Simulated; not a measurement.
# YbIr2Rb, r2SCAN +U: a self-consistent calculation at fixed positions

Program: an electronic-structure code (development build), plane waves with its own PAW datasets. The cell is a known structure type with other elements put in, at an estimated volume. It was generated, and needn't be a real material.

## Input

Lengths are in Å, energies in eV and positions fractional. Keys for the starting density, mixing and convergence are left out.

```yaml
crystal:
  lattice:
    - [1.889607, 3.272887, 0.0]
    - [-1.889607, 3.272887, 0.0]
    - [0.0, -2.181925, 7.170496]
  atoms:
    - { symbol: Yb, position: [0.5, 0.5, 0.5] }
    - { symbol: Ir, position: [0.2308, 0.2308, 0.6924] }
    - { symbol: Ir, position: [0.7692, 0.7692, 0.3076] }
    - { symbol: Rb, position: [0.0, 0.0, 0.0] }
kpoints:
  mp_grid: { grid: [6, 6, 3], shift: [0.5, 0.5, 0.0] }
magnetization:
  spin_polarized: false
scf:
  occupations: { method: fermi_dirac }
hamiltonian:
  pseudopotentials: { kind: paw }
  xc: r2scan
  hubbard:
    projectors: all-electron-ortho-atomic
    sites: [{ species: Yb, l: f, u: 5.76, j: 0.99 }]
basis:
  ecutwfc: 500
```

## Result

- Free energy: -40975.5182 eV per cell, -10243.8796 eV per atom (its zero depends on the PAW datasets)
- Energy extrapolated to zero smearing: -40975.4028 eV per cell
- Valence electrons: 67
- k-points at the start of the run: 33
- Spin: not polarised

Electrons near each atom are the smooth valence density's integral over a sphere (radii in Å: Yb 1.40, Ir 1.40, Rb 1.40). The spheres may overlap, only waves up to 11 Å⁻¹ are summed, and the values aren't ionic charges.

| Atom | Electrons |
|---|---|
| Yb 1 | 22.77 |
| Ir 2 | 16.03 |
| Ir 3 | 16.03 |
| Rb 4 | 7.59 |

Eigenvalues of the Hubbard occupation matrices (for one spin):

- Yb 1 4f: 0.89 0.95 0.95 0.99 0.99 0.99 1.00

Long-wave Fourier components of the smooth valence density, as its integral over the cell times exp(-iG·r), in electrons:

| h k l | d, Å | Re | Im |
|---|---|---|---|
| 0 0 1 | 7.170 | -25.5 | 0.00 |
| 0 0 2 | 3.585 | 5.69 | 0.00 |
| 0 1 0 | 3.236 | -10.0 | 0.00 |
| 1 0 0 | 3.236 | -10.0 | 0.00 |
| 1 1 -1 | 3.236 | -10.0 | 0.00 |
| 0 1 -1 | 3.131 | 0.99 | 0.00 |
| 1 1 0 | 3.131 | 0.99 | 0.00 |
| 1 0 -1 | 3.131 | 0.99 | 0.00 |
| 0 1 1 | 2.796 | 36.0 | 0.00 |
| 1 0 1 | 2.796 | 36.0 | 0.00 |
| 1 1 -2 | 2.796 | 36.0 | 0.00 |
| 0 1 -2 | 2.605 | -1.81 | 0.00 |
| 1 0 -2 | 2.605 | -1.81 | 0.00 |
| 1 1 1 | 2.605 | -1.82 | 0.00 |

This state isn't known to be the ground state.
